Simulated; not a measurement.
# Rb2Pt3Se4, a composed functional: a self-consistent calculation at fixed positions

Program: an electronic-structure code (development build), plane waves with its own PAW datasets. The cell is a known structure type with other elements put in, at an estimated volume. It was generated, and needn't be a real material.

## Input

Lengths are in Å, energies in eV and positions fractional. Keys for the starting density, mixing and convergence are left out.

```yaml
crystal:
  lattice:
    - [-3.279622, 5.563554, 0.0]
    - [3.279622, 0.0, 6.826131]
    - [3.279622, 5.563554, 0.0]
  atoms:
    - { symbol: Rb, position: [0.343, 0.686, 0.657] }
    - { symbol: Rb, position: [0.657, 0.314, 0.343] }
    - { symbol: Pt, position: [0.0, 0.0, 0.0] }
    - { symbol: Se, position: [0.29, 0.24, 0.05] }
    - { symbol: Se, position: [0.95, 0.24, 0.71] }
    - { symbol: Se, position: [0.71, 0.76, 0.95] }
    - { symbol: Se, position: [0.05, 0.76, 0.29] }
    - { symbol: Pt, position: [0.0, 0.0, 0.5] }
    - { symbol: Pt, position: [0.5, 0.0, 0.0] }
kpoints:
  mp_grid: { grid: [2, 2, 2], shift: [0, 0, 0] }
magnetization:
  spin_polarized: false
scf:
  occupations: { method: methfessel_paxton, width: 0.1422 }
hamiltonian:
  pseudopotentials: { kind: paw }
  xc:
    exchange: pbe
    correlation: pbe
    exx: [{ coeff: 0.31, omega: 0.742 }, { coeff: 0.045 }]
basis:
  ecutwfc: 420
```

## Result

The hybrid ran on the mesh above. Its free energy and density were then corrected to a 4×3×4 mesh, by adding the change that a PBE run showed between the two meshes.

- Free energy: -66005.3545 eV per cell, -7333.9283 eV per atom (its zero depends on the PAW datasets)
- Valence electrons: 136
- k-points at the start of the run: 5
- Spin: not polarised

Electrons near each atom are the smooth valence density's integral over a sphere (radii in Å: Rb 1.40, Pt 1.40, Se 1.40). The spheres may overlap, only waves up to 11 Å⁻¹ are summed, and the values aren't ionic charges.

| Atom | Electrons |
|---|---|
| Rb 1 | 7.47 |
| Rb 2 | 7.47 |
| Pt 3 | 17.06 |
| Se 4 | 15.19 |
| Se 5 | 15.19 |
| Se 6 | 15.19 |
| Se 7 | 15.19 |
| Pt 8 | 17.09 |
| Pt 9 | 17.09 |

Long-wave Fourier components of the smooth valence density, as its integral over the cell times exp(-iG·r), in electrons:

| h k l | d, Å | Re | Im |
|---|---|---|---|
| 0 1 0 | 6.826 | 46.6 | 0.00 |
| 1 0 1 | 5.564 | -32.0 | 0.00 |
| 0 0 1 | 5.221 | 27.3 | 0.00 |
| 0 1 1 | 5.221 | 27.3 | 0.00 |
| 1 0 0 | 5.221 | 27.3 | 0.00 |
| 1 -1 0 | 5.221 | 27.3 | 0.00 |
| 1 -1 1 | 4.313 | -20.1 | 0.00 |
| 1 1 1 | 4.313 | -20.1 | 0.00 |
| 0 1 -1 | 3.544 | 7.47 | 0.00 |
| 0 2 1 | 3.544 | 7.47 | 0.00 |
| 1 1 0 | 3.544 | 7.47 | 0.00 |
| 1 -2 0 | 3.544 | 7.47 | 0.00 |
| 0 2 0 | 3.413 | -16.9 | 0.00 |
| 1 -1 -1 | 3.280 | 43.3 | 0.00 |

This state isn't known to be the ground state.
